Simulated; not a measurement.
# Ru2F6, revPBE with spin-orbit coupling: a self-consistent calculation at fixed positions

Program: an electronic-structure code (development build), plane waves with its own PAW datasets. The cell is strained, with displaced atoms. It was generated, and needn't be a real material.

## Input

Lengths are in Å, energies in eV and positions fractional. Keys for the starting density, mixing and convergence are left out.

```yaml
crystal:
  lattice:
    - [0.025122, -2.795686, 4.180791]
    - [2.357248, -1.657333, -4.194507]
    - [3.103866, 1.560093, 4.161386]
  atoms:
    - { symbol: Ru, position: [0.998886, 0.016917, 0.015432], spin: 2, spin_axis: [0.57259, 0.2878, 0.76767] }
    - { symbol: Ru, position: [0.491089, 0.496288, 0.498147], spin: 2, spin_axis: [0.57259, 0.2878, 0.76767] }
    - { symbol: F, position: [0.412192, 0.906075, 0.750046] }
    - { symbol: F, position: [0.107247, 0.254656, 0.746605] }
    - { symbol: F, position: [0.744983, 0.593798, 0.748763] }
    - { symbol: F, position: [0.600632, 0.094803, 0.247649] }
    - { symbol: F, position: [0.900249, 0.747892, 0.255357] }
    - { symbol: F, position: [0.253213, 0.40771, 0.245685] }
kpoints:
  mp_grid: { grid: [5, 4, 4], shift: [0.0, 0.5, 0.0] }
magnetization:
  noncollinear: true
  spin_orbit: true
scf:
  occupations: { method: fermi_dirac }
hamiltonian:
  pseudopotentials: { kind: paw_fr }
  xc: revpbe
basis:
  ecutwfc: 420
```

## Result

- Free energy: -16625.8470 eV per cell, -2078.2309 eV per atom (its zero depends on the PAW datasets)
- Energy extrapolated to zero smearing: -16625.7707 eV per cell
- Valence electrons: 74
- k-points at the start of the run: 80
- Spin: spinor wavefunctions
- Total spin moment of the cell: about (1.7, 0.7, 0.5) μB

Electrons near each atom are the smooth valence density's integral over a sphere (radii in Å: Ru 1.40, F 0.96). The spheres may overlap, only waves up to 11 Å⁻¹ are summed, and the values aren't ionic charges. The spin moments are the program's own, under a smooth weight round each atom that overlaps its neighbours', so an atom can show some of a neighbour's spin and they needn't add up to the total.

| Atom | Electrons | Spin moment (x, y, z), μB |
|---|---|---|
| Ru 1 | 15.30 | 0.57, 0.25, 0.18 |
| Ru 2 | 15.39 | 0.61, 0.26, 0.20 |
| F 3 | 6.71 | 0.10, 0.04, 0.03 |
| F 4 | 6.75 | 0.13, 0.05, 0.04 |
| F 5 | 6.69 | 0.08, 0.04, 0.02 |
| F 6 | 6.75 | 0.12, 0.05, 0.04 |
| F 7 | 6.72 | 0.11, 0.04, 0.03 |
| F 8 | 6.74 | 0.11, 0.05, 0.04 |

Long-wave Fourier components of the smooth valence density, as its integral over the cell times exp(-iG·r), in electrons:

| h k l | d, Å | Re | Im |
|---|---|---|---|
| 0 0 1 | 4.548 | -0.18 | -1.29 |
| 0 1 0 | 4.213 | -0.39 | -1.48 |
| 1 -1 1 | 4.180 | -0.06 | 0.17 |
| 1 0 0 | 4.114 | -0.71 | -0.37 |
| 1 0 1 | 3.710 | 23.6 | -0.97 |
| 1 -1 0 | 3.679 | 23.8 | 1.99 |
| 0 1 -1 | 3.666 | 23.3 | -0.16 |
| 0 1 1 | 2.722 | 16.1 | -1.71 |
| 1 -1 2 | 2.700 | 16.2 | -0.54 |
| 1 0 -1 | 2.652 | 15.0 | 1.53 |
| 1 -2 1 | 2.544 | 1.54 | 1.27 |
| 1 1 0 | 2.524 | 1.11 | 0.18 |
| 2 -1 1 | 2.514 | 1.86 | 1.32 |
| 1 0 2 | 2.338 | 0.05 | -1.90 |

This state isn't known to be the ground state.
